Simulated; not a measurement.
# H2BaGa2Ca3SnNb, r2SCAN: a self-consistent calculation at fixed positions

Program: an electronic-structure code (development build), plane waves with its own PAW datasets. The cell is a stack of two films. It was generated, and needn't be a real material.

## Input

Lengths are in Å, energies in eV and positions fractional. Keys for the starting density, mixing and convergence are left out.

```yaml
crystal:
  lattice:
    - [4.758103, 0.017851, 0.010161]
    - [0.018549, 4.95209, 0.024932]
    - [0.020296, 0.047926, 9.585035]
  atoms:
    - { symbol: H, position: [0.130098, 0.801833, 0.070265] }
    - { symbol: H, position: [0.611614, 0.530118, 0.190709] }
    - { symbol: Ba, position: [0.134292, 0.730574, 0.319103] }
    - { symbol: Ga, position: [0.117929, 0.186623, 0.030674] }
    - { symbol: Ga, position: [0.659682, 0.27258, 0.19044] }
    - { symbol: Ca, position: [0.402843, 0.012327, 0.860686] }
    - { symbol: Ca, position: [0.38447, 0.468655, 0.58691] }
    - { symbol: Ca, position: [0.929417, 0.484847, 0.84747] }
    - { symbol: Sn, position: [0.960947, 0.06455, 0.582524] }
    - { symbol: Nb, position: [0.456779, 0.539334, 0.867692], spin: 1.0 }
kpoints:
  mp_grid: { grid: [4, 4, 2], shift: [0.5, 0.5, 0.0] }
magnetization:
  spin_polarized: true
scf:
  occupations: { method: fermi_dirac }
hamiltonian:
  pseudopotentials: { kind: paw }
  xc: r2scan
basis:
  ecutwfc: 500
```

## Result

- Free energy: -29635.8169 eV per cell, -2963.5817 eV per atom (its zero depends on the PAW datasets)
- Energy extrapolated to zero smearing: -29635.7349 eV per cell
- Valence electrons: 95
- k-points at the start of the run: 16
- Spin: collinear
- Total spin moment of the cell: about 1.8 μB

Electrons near each atom are the smooth valence density's integral over a sphere (radii in Å: H 0.66, Ba 1.40, Ga 1.40, Ca 1.40, Sn 1.40, Nb 1.40). The spheres may overlap, only waves up to 11 Å⁻¹ are summed, and the values aren't ionic charges. The spin moments are the program's own, from other spheres that don't overlap.

| Atom | Electrons | Spin moment, μB |
|---|---|---|
| H 1 | 0.61 | 0.01 |
| H 2 | 0.86 | 0.00 |
| Ba 3 | 7.39 | 0.01 |
| Ga 4 | 12.27 | 0.00 |
| Ga 5 | 12.32 | 0.00 |
| Ca 6 | 9.11 | 0.03 |
| Ca 7 | 8.61 | 0.10 |
| Ca 8 | 9.19 | 0.07 |
| Sn 9 | 12.30 | 0.02 |
| Nb 10 | 11.93 | 0.75 |

Long-wave Fourier components of the smooth valence density, as its integral over the cell times exp(-iG·r), in electrons:

| h k l | d, Å | Re | Im |
|---|---|---|---|
| 0 0 1 | 9.585 | 14.4 | 11.8 |
| 0 1 0 | 4.952 | -5.50 | -19.1 |
| 0 0 2 | 4.792 | 2.15 | 0.00 |
| 1 0 0 | 4.758 | 2.45 | -8.88 |
| 0 1 1 | 4.417 | -8.55 | -13.9 |
| 0 1 -1 | 4.381 | -0.39 | -5.35 |
| 1 0 1 | 4.269 | 1.17 | -5.88 |
| 1 0 -1 | 4.255 | -13.3 | -0.42 |
| 0 1 2 | 3.461 | -8.56 | -15.7 |
| 1 1 0 | 3.444 | 19.4 | -4.97 |
| 0 1 -2 | 3.427 | 26.2 | 3.80 |
| 1 -1 0 | 3.418 | 7.00 | 0.74 |
| 1 0 2 | 3.384 | 18.3 | -19.2 |
| 1 0 -2 | 3.369 | 4.87 | -3.88 |

This state isn't known to be the ground state.
